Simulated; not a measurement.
# Bi4Nd2Au2, PBE +U: a self-consistent calculation at fixed positions

Program: an electronic-structure code (development build), plane waves with its own PAW datasets. The cell is strained, with displaced atoms. It was generated, and needn't be a real material.

## Input

Lengths are in Å, energies in eV and positions fractional. Keys for the starting density, mixing and convergence are left out.

```yaml
crystal:
  lattice:
    - [4.629462, 0.000113, -0.000785]
    - [0.000113, 4.630009, -0.000826]
    - [-0.001681, -0.00177, 9.917496]
  atoms:
    - { symbol: Bi, position: [0.267676, 0.269112, 0.817313] }
    - { symbol: Bi, position: [0.757804, 0.772668, 0.186083] }
    - { symbol: Nd, position: [0.777907, 0.741729, 0.769298], spin: 3.0 }
    - { symbol: Nd, position: [0.227407, 0.251522, 0.239338], spin: -3.0 }
    - { symbol: Bi, position: [0.763776, 0.266157, 0.499133] }
    - { symbol: Bi, position: [0.239102, 0.756183, 0.508758] }
    - { symbol: Au, position: [0.730856, 0.266757, 0.000376] }
    - { symbol: Au, position: [0.263237, 0.749115, 0.990459] }
kpoints:
  mp_grid: { grid: [4, 4, 2], shift: [0.0, 0.0, 0.5] }
magnetization:
  spin_polarized: true
scf:
  occupations: { method: cold, width: 0.1934 }
hamiltonian:
  pseudopotentials: { kind: paw }
  xc: pbe
  hubbard:
    projectors: all-electron-ortho-atomic
    sites: [{ species: Nd, l: f, u_eff: 6.73 }]
basis:
  ecutwfc: 420
```

## Result

- Free energy: -90549.6617 eV per cell, -11318.7077 eV per atom (its zero depends on the PAW datasets)
- Energy extrapolated to zero smearing: -90549.6619 eV per cell
- Valence electrons: 126
- k-points at the start of the run: 16
- Spin: collinear
- Total spin moment of the cell: about 0.0 μB

Electrons near each atom are the smooth valence density's integral over a sphere (radii in Å: Bi 1.40, Nd 1.40, Au 1.40). The spheres may overlap, only waves up to 11 Å⁻¹ are summed, and the values aren't ionic charges. The spin moments are the program's own, from other spheres that don't overlap.

| Atom | Electrons | Spin moment, μB |
|---|---|---|
| Bi 1 | 12.96 | -0.01 |
| Bi 2 | 12.92 | 0.01 |
| Nd 3 | 11.46 | 3.05 |
| Nd 4 | 11.43 | -3.05 |
| Bi 5 | 12.87 | 0.00 |
| Bi 6 | 12.87 | 0.00 |
| Au 7 | 17.88 | 0.00 |
| Au 8 | 17.89 | 0.00 |

Long-wave Fourier components of the smooth valence density, as its integral over the cell times exp(-iG·r), in electrons:

| h k l | d, Å | Re | Im |
|---|---|---|---|
| 0 0 1 | 9.918 | 21.8 | 1.55 |
| 0 0 2 | 4.959 | 18.9 | 2.09 |
| 0 1 0 | 4.630 | -2.75 | 0.11 |
| 1 0 0 | 4.630 | 1.02 | -0.05 |
| 0 1 -1 | 4.196 | -0.55 | 3.20 |
| 1 0 -1 | 4.196 | -7.59 | 1.56 |
| 0 1 1 | 4.195 | -1.38 | -2.59 |
| 1 0 1 | 4.194 | -1.58 | -1.01 |
| 0 1 -2 | 3.385 | -11.3 | 1.70 |
| 1 0 -2 | 3.385 | -14.0 | 1.02 |
| 0 1 2 | 3.384 | 7.88 | -1.98 |
| 1 0 2 | 3.383 | 7.57 | -1.10 |
| 0 0 3 | 3.306 | -12.6 | 4.34 |
| 1 1 0 | 3.274 | 11.3 | 1.40 |

This state isn't known to be the ground state. An open f shell has many self-consistent states, and a run often ends in a higher one.
